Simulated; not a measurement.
# Ca2N, PBE: a self-consistent calculation at fixed positions

Program: an electronic-structure code (development build), plane waves with its own PAW datasets. The cell is strained, with displaced atoms. It was generated, and needn't be a real material.

## Input

Lengths are in Å, energies in eV and positions fractional. Keys for the starting density, mixing and convergence are left out.

```yaml
crystal:
  lattice:
    - [1.772676, 3.122179, -0.034179]
    - [-1.782152, 3.12765, 0.003645]
    - [-1.844941, 1.013634, 6.209969]
  atoms:
    - { symbol: Ca, position: [0.265939, 0.48233, 0.791768] }
    - { symbol: Ca, position: [0.725502, 0.537995, 0.202983] }
    - { symbol: "N", position: [0.99659, 0.004608, 0.997186] }
kpoints:
  mp_grid: { grid: [6, 6, 3], shift: [0.5, 0.0, 0.0] }
magnetization:
  spin_polarized: false
scf:
  occupations: { method: fermi_dirac }
  lower_state_search: "off"
hamiltonian:
  pseudopotentials: { kind: paw }
  xc: pbe
basis:
  ecutwfc: 420
```

## Result

- Free energy: -4019.9468 eV per cell, -1339.9823 eV per atom (its zero depends on the PAW datasets)
- Energy extrapolated to zero smearing: -4019.9278 eV per cell
- Valence electrons: 25
- k-points at the start of the run: 54
- Spin: not polarised

Electrons near each atom are the smooth valence density's integral over a sphere (radii in Å: Ca 1.40, N 1.02). The spheres may overlap, only waves up to 11 Å⁻¹ are summed, and the values aren't ionic charges.

| Atom | Electrons |
|---|---|
| Ca 1 | 8.59 |
| Ca 2 | 8.59 |
| N 3 | 4.75 |

Long-wave Fourier components of the smooth valence density, as the integral over the cell of the density times exp(-iG·r), in electrons:

| h k l | d, Å | Re | Im |
|---|---|---|---|
| 0 0 1 | 6.195 | 9.46 | 0.16 |
| 0 0 2 | 3.097 | -6.04 | -0.19 |
| 1 1 0 | 3.087 | 3.15 | 0.00 |
| 0 1 1 | 3.059 | 2.48 | 0.02 |
| 1 0 0 | 3.032 | 2.20 | 0.04 |
| 1 1 1 | 2.953 | -7.36 | 0.26 |
| 1 0 -1 | 2.949 | -7.52 | -0.10 |
| 0 1 0 | 2.924 | -7.41 | 0.59 |
| 1 1 -1 | 2.605 | 12.5 | -0.58 |
| 0 1 2 | 2.591 | 12.3 | -0.26 |
| 1 0 1 | 2.543 | 11.9 | 0.50 |
| 1 0 -2 | 2.402 | -1.14 | -0.01 |
| 1 1 2 | 2.380 | -1.77 | 0.09 |
| 0 1 -1 | 2.362 | -1.30 | 0.19 |

This state isn't known to be the ground state.
